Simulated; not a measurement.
# C8Na8, a composed functional: a self-consistent calculation at fixed positions

Program: an electronic-structure code (development build), plane waves with its own PAW datasets. The cell matches entry 1541942 of the Crystallography Open Database, at 1.002 times its volume per atom.

## Input

Lengths are in Å, energies in eV and positions fractional. Keys for the starting density, mixing and convergence are left out.

```yaml
crystal:
  lattice:
    - [0.0, 6.748297, 0.0]
    - [6.748297, 0.0, 0.0]
    - [3.374149, 3.374149, -6.341979]
  atoms:
    - { symbol: C, position: [0.3129, 0.3129, 0.5] }
    - { symbol: C, position: [0.0629, 0.4371, 0.0] }
    - { symbol: C, position: [0.1871, 0.1871, 0.5] }
    - { symbol: C, position: [0.9371, 0.5629, 0.0] }
    - { symbol: C, position: [0.4371, 0.9371, 0.0] }
    - { symbol: C, position: [0.6871, 0.8129, 0.5] }
    - { symbol: C, position: [0.5629, 0.0629, 0.0] }
    - { symbol: C, position: [0.8129, 0.6871, 0.5] }
    - { symbol: Na, position: [0.935, 0.375, 0.75] }
    - { symbol: Na, position: [0.125, 0.565, 0.25] }
    - { symbol: Na, position: [0.315, 0.875, 0.75] }
    - { symbol: Na, position: [0.625, 0.185, 0.25] }
    - { symbol: Na, position: [0.815, 0.875, 0.75] }
    - { symbol: Na, position: [0.625, 0.685, 0.25] }
    - { symbol: Na, position: [0.435, 0.375, 0.75] }
    - { symbol: Na, position: [0.125, 0.065, 0.25] }
kpoints:
  mp_grid: { grid: [3, 3, 3], shift: [0.0, 0.0, 0.0] }
magnetization:
  spin_polarized: false
scf:
  occupations: { method: fermi_dirac, width: 0.0178 }
  lower_state_search: "off"
hamiltonian:
  pseudopotentials: { kind: paw }
  xc: { exchange: slater, correlation: lda }
basis:
  ecutwfc: 420
```

## Result

- Free energy: -13671.0467 eV per cell, -854.4404 eV per atom (its zero depends on the PAW datasets)
- Energy extrapolated to zero smearing: -13671.0467 eV per cell
- Valence electrons: 104
- k-points at the start of the run: 6
- Spin: not polarised

Electrons near each atom are the smooth valence density's integral over a sphere (radii in Å: C 1.06, Na 1.40). The spheres may overlap, only waves up to 11 Å⁻¹ are summed, and the values aren't ionic charges.

| Atom | Electrons |
|---|---|
| C 1 | 4.31 |
| C 2 | 4.31 |
| C 3 | 4.31 |
| C 4 | 4.31 |
| C 5 | 4.31 |
| C 6 | 4.31 |
| C 7 | 4.31 |
| C 8 | 4.31 |
| Na 9 | 8.31 |
| Na 10 | 8.31 |
| Na 11 | 8.31 |
| Na 12 | 8.31 |
| Na 13 | 8.31 |
| Na 14 | 8.31 |
| Na 15 | 8.31 |
| Na 16 | 8.31 |

Long-wave Fourier components of the smooth valence density, as its integral over the cell times exp(-iG·r), in electrons:

| h k l | d, Å | Re | Im |
|---|---|---|---|
| 1 1 0 | 3.813 | -20.3 | 0.00 |
| 1 1 2 | 3.813 | -20.3 | 0.00 |
| 1 -1 1 | 3.813 | -20.3 | 0.00 |
| 1 -1 -1 | 3.813 | -20.3 | 0.00 |
| 0 2 1 | 3.374 | -33.5 | 0.00 |
| 2 0 1 | 3.374 | -33.5 | 0.00 |
| 0 0 2 | 3.171 | -33.9 | 0.00 |
| 0 2 0 | 2.979 | 0.00 | 7.23 |
| 2 0 0 | 2.979 | 0.00 | -7.23 |
| 0 2 2 | 2.979 | 0.00 | -7.23 |
| 2 0 2 | 2.979 | 0.00 | 7.23 |
| 1 2 1 | 2.936 | -10.1 | -10.1 |
| 1 2 2 | 2.936 | -10.1 | 10.1 |
| 1 -2 0 | 2.936 | 10.1 | -10.1 |

This state isn't known to be the ground state.
